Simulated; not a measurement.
# C5NH4, r2SCAN: a self-consistent calculation at fixed positions

Program: an electronic-structure code (development build), plane waves with its own PAW datasets. The system is an isolated atom, molecule or cluster in a periodic box.

## Input

Lengths are in Å, energies in eV and positions fractional. Keys for the starting density, mixing and convergence are left out.

```yaml
crystal:
  lattice:
    - [11.984958, 0.0, 0.0]
    - [0.0, 11.679127, 0.0]
    - [0.0, 0.0, 10.934139]
  atoms:
    - { symbol: C, position: [0.506279786, 0.420905589, 0.570591679] }
    - { symbol: "N", position: [0.392408009, 0.429391622, 0.56827558] }
    - { symbol: C, position: [0.338937571, 0.507945503, 0.493896205], spin: 1.0 }
    - { symbol: C, position: [0.406043801, 0.58325993, 0.425531399] }
    - { symbol: C, position: [0.523449008, 0.572800549, 0.429074961] }
    - { symbol: C, position: [0.573141487, 0.490668865, 0.499479555] }
    - { symbol: H, position: [0.539036653, 0.354751875, 0.63060443] }
    - { symbol: H, position: [0.365850964, 0.645248125, 0.36939557] }
    - { symbol: H, position: [0.573065631, 0.628758361, 0.370444191] }
    - { symbol: H, position: [0.661062429, 0.482701723, 0.504237547] }
kpoints:
  mp_grid: { grid: [1, 1, 1], shift: [0.0, 0.0, 0.0] }
magnetization:
  spin_polarized: true
scf:
  occupations: { method: fermi_dirac }
hamiltonian:
  pseudopotentials: { kind: paw }
  xc: r2scan
basis:
  ecutwfc: 500
```

## Result

- Free energy: -1703.6924 eV per cell, -170.3692 eV per atom (its zero depends on the PAW datasets)
- Energy extrapolated to zero smearing: -1703.6924 eV per cell
- Valence electrons: 29
- k-points at the start of the run: 1
- Spin: collinear
- Total spin moment of the cell: about 1.0 μB

Electrons near each atom are the smooth valence density's integral over a sphere (radii in Å: C 1.06, N 1.02, H 0.66). The spheres may overlap, only waves up to 11 Å⁻¹ are summed, and the values aren't ionic charges. The spin moments are the program's own, from other spheres that don't overlap.

| Atom | Electrons | Spin moment, μB |
|---|---|---|
| C 1 | 4.76 | 0.02 |
| N 2 | 5.33 | 0.05 |
| C 3 | 4.28 | 0.30 |
| C 4 | 4.65 | 0.01 |
| C 5 | 4.69 | 0.01 |
| C 6 | 4.81 | -0.01 |
| H 7 | 0.88 | 0.00 |
| H 8 | 0.91 | 0.00 |
| H 9 | 0.87 | 0.00 |
| H 10 | 0.91 | 0.00 |

Long-wave Fourier components of the smooth valence density, as its integral over the cell times exp(-iG·r), in electrons:

| h k l | d, Å | Re | Im |
|---|---|---|---|
| 1 0 0 | 11.985 | -23.1 | -5.46 |
| 0 1 0 | 11.679 | -25.1 | 0.16 |
| 0 0 1 | 10.934 | -25.3 | -0.45 |
| 1 1 0 | 8.364 | 20.1 | 4.67 |
| 1 -1 0 | 8.364 | 19.6 | 4.69 |
| 1 0 1 | 8.078 | 20.1 | 5.03 |
| 1 0 -1 | 8.078 | 20.0 | 4.47 |
| 0 1 1 | 7.982 | 26.7 | 0.28 |
| 0 1 -1 | 7.982 | 17.5 | -0.22 |
| 1 1 1 | 6.644 | -21.7 | -5.31 |
| 1 1 -1 | 6.644 | -13.5 | -3.08 |
| 1 -1 1 | 6.644 | -13.5 | -3.21 |
| 1 -1 -1 | 6.644 | -21.0 | -4.76 |
| 2 0 0 | 5.992 | 10.5 | 5.73 |

This state isn't known to be the ground state.
